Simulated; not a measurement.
# Pb2Ta6, a composed functional: a self-consistent calculation at fixed positions

Program: an electronic-structure code (development build), plane waves with its own PAW datasets. The cell is a known structure type with other elements put in, at an estimated volume. It was generated, and needn't be a real material.

## Input

Lengths are in Å, energies in eV and positions fractional. Keys for the starting density, mixing and convergence are left out.

```yaml
crystal:
  lattice:
    - [5.103214, 0.0, 0.0]
    - [0.0, 5.103214, 0.0]
    - [0.0, 0.0, 5.103214]
  atoms:
    - { symbol: Pb, position: [0.0, 0.0, 0.0] }
    - { symbol: Pb, position: [0.5, 0.5, 0.5] }
    - { symbol: Ta, position: [0.25, 0.0, 0.5] }
    - { symbol: Ta, position: [0.5, 0.75, 0.0] }
    - { symbol: Ta, position: [0.75, 0.0, 0.5] }
    - { symbol: Ta, position: [0.5, 0.25, 0.0] }
    - { symbol: Ta, position: [0.0, 0.5, 0.75] }
    - { symbol: Ta, position: [0.0, 0.5, 0.25] }
kpoints:
  mp_grid: { grid: [4, 4, 4], shift: [0.0, 0.0, 0.0] }
magnetization:
  spin_polarized: false
scf:
  occupations: { method: fermi_dirac }
  lower_state_search: "off"
hamiltonian:
  pseudopotentials: { kind: paw }
  xc: { exchange: { rpbe: 0.68, rpw86: 0.32 }, correlation: lyp }
basis:
  ecutwfc: 420
```

## Result

- Free energy: -83558.2765 eV per cell, -10444.7846 eV per atom (its zero depends on the PAW datasets)
- Energy extrapolated to zero smearing: -83558.1632 eV per cell
- Valence electrons: 106
- k-points at the start of the run: 10
- Spin: not polarised

Electrons near each atom are the smooth valence density's integral over a sphere (radii in Å: Pb 1.40, Ta 1.40). The spheres may overlap, only waves up to 11 Å⁻¹ are summed, and the values aren't ionic charges.

| Atom | Electrons |
|---|---|
| Pb 1 | 12.72 |
| Pb 2 | 12.72 |
| Ta 3 | 11.64 |
| Ta 4 | 11.64 |
| Ta 5 | 11.64 |
| Ta 6 | 11.64 |
| Ta 7 | 11.64 |
| Ta 8 | 11.64 |

Long-wave Fourier components of the smooth valence density, as its integral over the cell times exp(-iG·r), in electrons:

| h k l | d, Å | Re | Im |
|---|---|---|---|
| 0 1 1 | 3.608 | 1.64 | 0.00 |
| 0 1 -1 | 3.608 | 1.64 | 0.00 |
| 1 0 1 | 3.608 | 1.64 | 0.00 |
| 1 0 -1 | 3.608 | 1.64 | 0.00 |
| 1 1 0 | 3.608 | 1.64 | 0.00 |
| 1 -1 0 | 3.608 | 1.64 | 0.00 |
| 0 0 2 | 2.552 | 23.2 | 0.00 |
| 0 2 0 | 2.552 | 23.2 | 0.00 |
| 2 0 0 | 2.552 | 23.2 | 0.00 |
| 0 1 2 | 2.282 | 17.6 | 0.00 |
| 0 1 -2 | 2.282 | 17.6 | 0.00 |
| 0 2 1 | 2.282 | -17.6 | 0.00 |
| 0 2 -1 | 2.282 | -17.6 | 0.00 |
| 1 0 2 | 2.282 | -17.6 | 0.00 |

This state isn't known to be the ground state.
